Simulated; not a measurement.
# Sb4C2N2, r2SCAN: a self-consistent calculation at fixed positions

Program: an electronic-structure code (development build), plane waves with its own PAW datasets. The cell is a known structure type with other elements put in, then strained and with its atoms displaced. It was generated, and needn't be a real material.

## Input

Lengths are in Å, energies in eV and positions fractional. Keys for the starting density, mixing and convergence are left out.

```yaml
crystal:
  lattice:
    - [5.018718, 2.951193, -0.064031]
    - [5.127357, -3.126672, -0.108092]
    - [0.096262, -0.039802, -5.518599]
  atoms:
    - { symbol: Sb, position: [0.425588, 0.823189, 0.931932] }
    - { symbol: Sb, position: [0.579968, 0.174436, 0.4308] }
    - { symbol: Sb, position: [0.170541, 0.581267, 0.930874] }
    - { symbol: Sb, position: [0.824019, 0.425546, 0.428917] }
    - { symbol: C, position: [0.122285, 0.880053, 0.000618] }
    - { symbol: C, position: [0.869564, 0.135591, 0.501277] }
    - { symbol: "N", position: [0.915198, 0.087249, 0.795534] }
    - { symbol: "N", position: [0.088402, 0.915834, 0.300814] }
kpoints:
  mp_grid: { grid: [4, 4, 3], shift: [0.5, 0.5, 0.5] }
magnetization:
  spin_polarized: false
scf:
  occupations: { method: methfessel_paxton, width: 0.1028 }
  lower_state_search: "off"
hamiltonian:
  pseudopotentials: { kind: paw }
  xc: r2scan
basis:
  ecutwfc: 500
```

## Result

- Free energy: -27243.6956 eV per cell, -3405.4619 eV per atom (its zero depends on the PAW datasets)
- Energy extrapolated to zero smearing: -27243.6944 eV per cell
- Valence electrons: 78
- k-points at the start of the run: 24
- Spin: not polarised

Electrons near each atom are the smooth valence density's integral over a sphere (radii in Å: Sb 1.40, C 1.06, N 1.02). The spheres may overlap, only waves up to 11 Å⁻¹ are summed, and the values aren't ionic charges.

| Atom | Electrons |
|---|---|
| Sb 1 | 13.84 |
| Sb 2 | 13.90 |
| Sb 3 | 13.69 |
| Sb 4 | 13.84 |
| C 5 | 4.77 |
| C 6 | 4.94 |
| N 7 | 4.71 |
| N 8 | 4.64 |

Long-wave Fourier components of the smooth valence density, as its integral over the cell times exp(-iG·r), in electrons:

| h k l | d, Å | Re | Im |
|---|---|---|---|
| 0 0 1 | 5.516 | -0.05 | -0.17 |
| 0 1 0 | 5.293 | 1.49 | 0.25 |
| 1 0 0 | 5.133 | 1.80 | 0.61 |
| 1 1 0 | 5.068 | 15.8 | -0.33 |
| 0 1 1 | 3.877 | -8.08 | 29.1 |
| 1 1 1 | 3.797 | -0.45 | 0.00 |
| 1 0 1 | 3.768 | 8.10 | -28.0 |
| 0 1 -1 | 3.764 | 8.13 | 28.3 |
| 1 0 -1 | 3.747 | -7.81 | -28.2 |
| 1 1 -1 | 3.670 | -0.02 | -0.01 |
| 1 -1 0 | 3.037 | -26.5 | -0.22 |
| 1 2 0 | 2.998 | 16.4 | -0.26 |
| 2 1 0 | 2.910 | 15.7 | 0.27 |
| 0 0 2 | 2.758 | 20.7 | 29.2 |

This state isn't known to be the ground state.
